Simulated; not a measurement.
# O4Gd4S2, r2SCAN +U: a self-consistent calculation at fixed positions

Program: an electronic-structure code (development build), plane waves with its own PAW datasets. The cell matches entry 1521699 of the Crystallography Open Database, at 1.034 times its volume per atom.

## Input

Lengths are in Å, energies in eV and positions fractional. Keys for the starting density, mixing and convergence are left out.

```yaml
crystal:
  lattice:
    - [1.94739993, 3.37299174, 0.0]
    - [5.84219978, -3.37299174, 0.0]
    - [0.0, 0.0, 6.73979388]
  atoms:
    - { symbol: O, position: [0.0, 0.3333, 0.372] }
    - { symbol: O, position: [0.5, 0.8333, 0.372] }
    - { symbol: O, position: [0.0, 0.6667, 0.628] }
    - { symbol: O, position: [0.5, 0.1667, 0.628] }
    - { symbol: Gd, position: [0.0, 0.6667, 0.268] }
    - { symbol: Gd, position: [0.5, 0.1667, 0.268] }
    - { symbol: Gd, position: [0.0, 0.3333, 0.732] }
    - { symbol: Gd, position: [0.5, 0.8333, 0.732] }
    - { symbol: S, position: [0.0, 0.0, 0.0] }
    - { symbol: S, position: [0.5, 0.5, 0.0] }
kpoints:
  mp_grid: { grid: [5, 3, 3], shift: [0.5, 0.5, 0.5] }
magnetization:
  spin_polarized: true
scf:
  occupations: { method: gaussian, width: 0.2735 }
hamiltonian:
  pseudopotentials: { kind: paw }
  xc: r2scan
  hubbard: { projectors: atomic, sites: [{ species: Gd, l: f, u_eff: 4.26 }] }
total_charge: 2
basis:
  ecutwfc: 500
```

## Result

- Free energy: -41512.7000 eV per cell, -4151.2700 eV per atom (its zero depends on the PAW datasets)
- Energy extrapolated to zero smearing: -41512.5848 eV per cell
- Valence electrons: 106
- k-points at the start of the run: 15
- Spin: collinear
- Total spin moment of the cell: about 26.1 μB

Electrons near each atom are the smooth valence density's integral over a sphere (radii in Å: O 0.95, Gd 1.40, S 1.32). The spheres may overlap, only waves up to 11 Å⁻¹ are summed, and the values aren't ionic charges. The spin moments are the program's own, from other spheres that don't overlap.

| Atom | Electrons | Spin moment, μB |
|---|---|---|
| O 1 | 5.61 | -0.34 |
| O 2 | 5.61 | -0.34 |
| O 3 | 5.61 | -0.34 |
| O 4 | 5.61 | -0.34 |
| Gd 5 | 15.55 | 6.90 |
| Gd 6 | 15.55 | 6.90 |
| Gd 7 | 15.55 | 6.90 |
| Gd 8 | 15.55 | 6.90 |
| S 9 | 5.30 | -0.36 |
| S 10 | 5.30 | -0.36 |

Long-wave Fourier components of the smooth valence density, as its integral over the cell times exp(-iG·r), in electrons:

| h k l | d, Å | Re | Im |
|---|---|---|---|
| 0 0 1 | 6.740 | -12.7 | 0.00 |
| 0 2 0 | 3.373 | -26.2 | 0.00 |
| 1 1 0 | 3.373 | -26.2 | 0.00 |
| 1 -1 0 | 3.373 | -26.2 | 0.00 |
| 0 0 2 | 3.370 | -38.7 | 0.00 |
| 0 2 1 | 3.016 | -10.4 | 0.00 |
| 0 2 -1 | 3.016 | 38.5 | 0.00 |
| 1 1 1 | 3.016 | 38.6 | 0.00 |
| 1 1 -1 | 3.016 | -10.4 | 0.00 |
| 1 -1 1 | 3.016 | -10.4 | 0.00 |
| 1 -1 -1 | 3.016 | 38.6 | 0.00 |
| 0 2 2 | 2.384 | 13.0 | 0.00 |
| 0 2 -2 | 2.384 | 26.1 | 0.00 |
| 1 1 2 | 2.384 | 26.1 | 0.00 |

This state isn't known to be the ground state.
